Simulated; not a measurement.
# La3Br3Ga, r2SCAN: a self-consistent calculation at fixed positions

Program: an electronic-structure code (development build), plane waves with its own PAW datasets. The cell is a slab in vacuum. It was generated, and needn't be a real material.

## Input

Lengths are in Å, energies in eV and positions fractional. Keys for the starting density, mixing and convergence are left out.

```yaml
crystal:
  lattice:
    - [5.920495, 0.0, 0.0]
    - [0.021153, 5.908048, 0.0]
    - [0.0, 0.0, 15.601159]
  atoms:
    - { symbol: La, position: [0.492218, 0.508747, 0.266521] }
    - { symbol: La, position: [0.991813, 0.532981, 0.100741] }
    - { symbol: La, position: [0.527163, 0.022827, 0.093092] }
    - { symbol: Br, position: [0.53211, 8.9e-05, 0.265194] }
    - { symbol: Br, position: [0.983128, 0.507822, 0.297356] }
    - { symbol: Br, position: [0.999997, 0.998308, 0.095359] }
    - { symbol: Ga, position: [0.488621, 0.489878, 0.088859] }
kpoints:
  mp_grid: { grid: [3, 3, 1], shift: [0.5, 0.5, 0.0] }
magnetization:
  spin_polarized: false
scf:
  occupations: { method: fermi_dirac, width: 0.0427 }
  lower_state_search: "off"
hamiltonian:
  pseudopotentials: { kind: paw }
  xc: r2scan
basis:
  ecutwfc: 500
```

## Result

- Free energy: -30971.0356 eV per cell, -4424.4337 eV per atom (its zero depends on the PAW datasets)
- Energy extrapolated to zero smearing: -30971.0241 eV per cell
- Valence electrons: 67
- k-points at the start of the run: 5
- Spin: not polarised

Electrons near each atom are the smooth valence density's integral over a sphere (radii in Å: La 1.40, Br 1.40, Ga 1.40). The spheres may overlap, only waves up to 11 Å⁻¹ are summed, and the values aren't ionic charges.

| Atom | Electrons |
|---|---|
| La 1 | 8.28 |
| La 2 | 8.25 |
| La 3 | 8.33 |
| Br 4 | 6.25 |
| Br 5 | 6.17 |
| Br 6 | 6.28 |
| Ga 7 | 12.26 |

Long-wave Fourier components of the smooth valence density, as its integral over the cell times exp(-iG·r), in electrons:

| h k l | d, Å | Re | Im |
|---|---|---|---|
| 0 0 1 | 15.601 | 30.0 | -46.3 |
| 0 0 2 | 7.801 | -6.31 | -27.7 |
| 1 0 0 | 5.920 | -14.2 | 2.31 |
| 0 1 0 | 5.908 | -14.4 | 0.52 |
| 1 0 1 | 5.535 | -4.30 | 11.1 |
| 1 0 -1 | 5.535 | -7.96 | -10.1 |
| 0 1 1 | 5.525 | -2.85 | 10.5 |
| 0 1 -1 | 5.525 | -4.20 | -11.2 |
| 0 0 3 | 5.200 | 1.34 | -15.6 |
| 1 0 2 | 4.716 | 4.02 | 4.95 |
| 1 0 -2 | 4.716 | 3.38 | -6.70 |
| 0 1 2 | 4.710 | 3.15 | 1.66 |
| 0 1 -2 | 4.710 | 3.78 | -3.37 |
| 1 1 0 | 4.189 | 0.64 | 4.99 |

This state isn't known to be the ground state.
